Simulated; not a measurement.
# LuMn6Ge6, revPBE: a self-consistent calculation at fixed positions

Program: an electronic-structure code (development build), plane waves with its own PAW datasets. The cell is a slab in vacuum. It was generated, and needn't be a real material.

## Input

Lengths are in Å, energies in eV and positions fractional. Keys for the starting density, mixing and convergence are left out.

```yaml
crystal:
  lattice:
    - [9.641951, 0.0, 0.0]
    - [-1.626129, 4.981018, 0.0]
    - [0.0, 0.0, 19.71721146]
  atoms:
    - { symbol: Lu, position: [0.881243, 0.191531, 0.49800134] }
    - { symbol: Mn, position: [0.186154, 0.098721, 0.44787678] }
    - { symbol: Mn, position: [0.185961, 0.595729, 0.44975688] }
    - { symbol: Mn, position: [0.066681, 0.756221, 0.55433881] }
    - { symbol: Mn, position: [0.693378, 0.583524, 0.45036565] }
    - { symbol: Mn, position: [0.580355, 0.781826, 0.5506938] }
    - { symbol: Mn, position: [0.568354, 0.261881, 0.54896926] }
    - { symbol: Ge, position: [0.3452, 0.930744, 0.53536458] }
    - { symbol: Ge, position: [0.418671, 0.458224, 0.46405188] }
    - { symbol: Ge, position: [0.966422, 0.73799, 0.43126529] }
    - { symbol: Ge, position: [0.810446, 0.634703, 0.56890456] }
    - { symbol: Ge, position: [0.133478, 0.308971, 0.56721364] }
    - { symbol: Ge, position: [0.619133, 0.066364, 0.43109544] }
kpoints:
  mp_grid: { grid: [2, 4, 1], shift: [0.0, 0.0, 0.0] }
magnetization:
  spin_polarized: false
scf:
  occupations: { method: fermi_dirac }
  lower_state_search: "off"
hamiltonian:
  pseudopotentials: { kind: paw }
  xc: revpbe
efield:
  axis: 3
  dipole_correction: true
basis:
  ecutwfc: 420
```

## Result

- Free energy: -63939.4423 eV per cell, -4918.4186 eV per atom (its zero depends on the PAW datasets)
- Energy extrapolated to zero smearing: -63939.0135 eV per cell
- Valence electrons: 199
- k-points at the start of the run: 6
- Spin: not polarised

Electrons near each atom are the smooth valence density's integral over a sphere (radii in Å: Lu 1.40, Mn 1.40, Ge 1.40). The spheres may overlap, only waves up to 11 Å⁻¹ are summed, and the values aren't ionic charges.

| Atom | Electrons |
|---|---|
| Lu 1 | 22.91 |
| Mn 2 | 14.49 |
| Mn 3 | 14.46 |
| Mn 4 | 14.47 |
| Mn 5 | 14.47 |
| Mn 6 | 14.40 |
| Mn 7 | 14.55 |
| Ge 8 | 13.01 |
| Ge 9 | 12.97 |
| Ge 10 | 13.05 |
| Ge 11 | 13.02 |
| Ge 12 | 12.78 |
| Ge 13 | 12.78 |

Long-wave Fourier components of the smooth valence density, as its integral over the cell times exp(-iG·r), in electrons:

| h k l | d, Å | Re | Im |
|---|---|---|---|
| 0 0 1 | 19.717 | -187 | -0.31 |
| 0 0 2 | 9.859 | 152 | 0.58 |
| 1 0 0 | 9.166 | 9.18 | 7.05 |
| 1 0 1 | 8.312 | -9.41 | -6.86 |
| 1 0 -1 | 8.312 | -6.97 | -6.06 |
| 1 0 2 | 6.713 | 8.06 | 6.09 |
| 1 0 -2 | 6.713 | 3.08 | 3.80 |
| 0 0 3 | 6.572 | -104 | -0.79 |
| 1 0 3 | 5.341 | -6.03 | -5.54 |
| 1 0 -3 | 5.341 | 1.50 | -0.74 |
| 1 -1 0 | 5.089 | -0.81 | -11.3 |
| 0 1 0 | 4.981 | -4.52 | 5.91 |
| 0 0 4 | 4.929 | 51.5 | 0.96 |
| 1 -1 1 | 4.928 | 1.46 | 8.20 |

This state isn't known to be the ground state.
